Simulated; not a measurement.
# Bi2O9SrTa2, a composed functional: a self-consistent calculation at fixed positions

Program: an electronic-structure code (development build), plane waves with its own PAW datasets. The cell is strained, with displaced atoms. It was generated, and needn't be a real material. It carries a charge of -1 e.

## Input

Lengths are in Å, energies in eV and positions fractional. Keys for the starting density, mixing and convergence are left out.

```yaml
crystal:
  lattice:
    - [-2.03661974, 1.79876384, 12.45578751]
    - [1.96304061, -2.15609072, 12.50010687]
    - [1.94400195, 2.06347293, -12.5115994]
  atoms:
    - { symbol: Bi, position: [0.22184407, 0.19591485, 0.01619749] }
    - { symbol: Bi, position: [0.80167071, 0.81145539, 0.0102553] }
    - { symbol: O, position: [0.50548042, 0.52343272, 0.0289722] }
    - { symbol: O, position: [0.32694796, 0.30559505, 0.9376562] }
    - { symbol: O, position: [0.64616534, 0.63682828, 0.98723067] }
    - { symbol: Sr, position: [0.98970029, 0.01511029, 0.99915242] }
    - { symbol: O, position: [0.76459028, 0.25350674, 0.51661124] }
    - { symbol: O, position: [0.24945692, 0.73300613, 0.49177198] }
    - { symbol: O, position: [0.58263201, 0.08487307, 0.52368704] }
    - { symbol: O, position: [0.08521685, 0.56017775, 0.49935528] }
    - { symbol: O, position: [0.42046587, 0.92131802, 0.49440102] }
    - { symbol: O, position: [0.91386083, 0.40117498, 0.4609621] }
    - { symbol: Ta, position: [0.38936323, 0.41584634, 0.98130769] }
    - { symbol: Ta, position: [0.5812217, 0.57696055, 0.98470997] }
kpoints:
  mp_grid: { grid: [5, 5, 7], shift: [0.0, 0.0, 0.0] }
magnetization:
  spin_polarized: false
scf:
  occupations: { method: fermi_dirac }
  lower_state_search: "off"
hamiltonian:
  pseudopotentials: { kind: paw }
  xc:
    exchange: { pbe: { weight: 1.0, kappa: 1.289, mu: 0.1287 } }
    correlation: { pbe: { weight: 1.0, beta: 0.0527 } }
total_charge: -1
basis:
  ecutwfc: 420
```

## Result

- Free energy: -52665.8942 eV per cell, -3761.8496 eV per atom (its zero depends on the PAW datasets)
- Energy extrapolated to zero smearing: -52665.8469 eV per cell
- Valence electrons: 121
- k-points at the start of the run: 88
- Spin: not polarised

Electrons near each atom are the smooth valence density's integral over a sphere (radii in Å: Bi 1.40, O 0.95, Sr 1.40, Ta 1.40). The spheres may overlap, only waves up to 11 Å⁻¹ are summed, and the values aren't ionic charges.

| Atom | Electrons |
|---|---|
| Bi 1 | 12.78 |
| Bi 2 | 12.68 |
| O 3 | 5.73 |
| O 4 | 5.99 |
| O 5 | 6.18 |
| Sr 6 | 8.15 |
| O 7 | 5.64 |
| O 8 | 5.65 |
| O 9 | 5.83 |
| O 10 | 5.85 |
| O 11 | 5.81 |
| O 12 | 5.82 |
| Ta 13 | 12.96 |
| Ta 14 | 13.55 |

Long-wave Fourier components of the smooth valence density, as the integral over the cell of the density times exp(-iG·r), in electrons:

| h k l | d, Å | Re | Im |
|---|---|---|---|
| 1 1 -1 | 12.474 | 2.45 | -0.13 |
| 2 2 -2 | 6.237 | 4.71 | -1.16 |
| 3 3 -3 | 4.158 | -20.2 | -2.21 |
| 1 0 -1 | 3.861 | -13.9 | 2.47 |
| 0 1 0 | 3.853 | -12.3 | -2.50 |
| 0 1 -1 | 3.829 | -12.7 | 0.83 |
| 1 0 0 | 3.796 | -12.9 | -1.41 |
| 2 1 -2 | 3.543 | -3.01 | -1.19 |
| 1 2 -2 | 3.539 | -5.07 | -2.04 |
| 1 2 -1 | 3.524 | -4.16 | 2.52 |
| 2 1 -1 | 3.461 | -2.95 | 2.83 |
| 4 4 -4 | 3.119 | -11.9 | 0.29 |
| 2 3 -3 | 3.096 | 29.7 | -0.64 |
| 3 2 -3 | 3.085 | 29.1 | -2.44 |

This state isn't known to be the ground state.
